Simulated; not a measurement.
# Ag3As3Ca3, PBE: a self-consistent calculation at fixed positions

Program: an electronic-structure code (development build), plane waves with its own PAW datasets. The cell is a crystal's, with a point defect. It was generated, and needn't be a real material.

## Input

Lengths are in Å, energies in eV and positions fractional. Keys for the starting density, mixing and convergence are left out.

```yaml
crystal:
  lattice:
    - [7.167961, 0.006696, 0.003089]
    - [-3.578181, 6.209533, -0.001339]
    - [0.001831, 0.000141, 4.250431]
  atoms:
    - { symbol: Ag, position: [0.267775, 0.038345, 0.05485] }
    - { symbol: As, position: [0.761835, 0.710813, 0.002153] }
    - { symbol: Ag, position: [0.929758, 0.213084, 0.985848] }
    - { symbol: Ca, position: [0.633863, 0.98908, 0.497502] }
    - { symbol: Ca, position: [0.379361, 0.355638, 0.451123] }
    - { symbol: Ca, position: [0.978154, 0.558479, 0.497237] }
    - { symbol: As, position: [0.362218, 0.692706, 0.056386] }
    - { symbol: As, position: [0.682783, 0.332541, 0.902397] }
    - { symbol: Ag, position: [0.030841, 0.027108, 0.515093] }
kpoints:
  mp_grid: { grid: [3, 3, 4], shift: [0.0, 0.0, 0.5] }
magnetization:
  spin_polarized: false
scf:
  occupations: { method: fermi_dirac }
  lower_state_search: "off"
hamiltonian:
  pseudopotentials: { kind: paw }
  xc: pbe
basis:
  ecutwfc: 420
```

## Result

- Free energy: -42793.2213 eV per cell, -4754.8024 eV per atom (its zero depends on the PAW datasets)
- Energy extrapolated to zero smearing: -42793.1711 eV per cell
- Valence electrons: 132
- k-points at the start of the run: 18
- Spin: not polarised

Electrons near each atom are the smooth valence density's integral over a sphere (radii in Å: Ag 1.40, As 1.40, Ca 1.40). The spheres may overlap, only waves up to 11 Å⁻¹ are summed, and the values aren't ionic charges.

| Atom | Electrons |
|---|---|
| Ag 1 | 18.16 |
| As 2 | 13.97 |
| Ag 3 | 18.27 |
| Ca 4 | 8.61 |
| Ca 5 | 8.68 |
| Ca 6 | 8.57 |
| As 7 | 14.02 |
| As 8 | 14.41 |
| Ag 9 | 18.31 |

Long-wave Fourier components of the smooth valence density, as the integral over the cell of the density times exp(-iG·r), in electrons:

| h k l | d, Å | Re | Im |
|---|---|---|---|
| 1 0 0 | 6.214 | 13.7 | 4.04 |
| 0 1 0 | 6.213 | 18.1 | -12.7 |
| 1 -1 0 | 6.204 | 9.83 | -2.60 |
| 0 0 1 | 4.250 | 26.6 | -2.20 |
| 1 1 0 | 3.589 | 16.4 | -23.9 |
| 2 -1 0 | 3.584 | 5.92 | -0.19 |
| 1 -2 0 | 3.583 | 18.7 | -3.93 |
| 1 0 1 | 3.510 | -24.7 | 9.62 |
| 0 1 1 | 3.508 | 2.89 | -3.29 |
| 0 1 -1 | 3.508 | -13.4 | 3.91 |
| 1 -1 1 | 3.508 | -9.21 | -5.21 |
| 1 0 -1 | 3.507 | 5.02 | 1.26 |
| 1 -1 -1 | 3.505 | -13.9 | 1.51 |
| 2 0 0 | 3.107 | -5.96 | 13.6 |

This state isn't known to be the ground state.
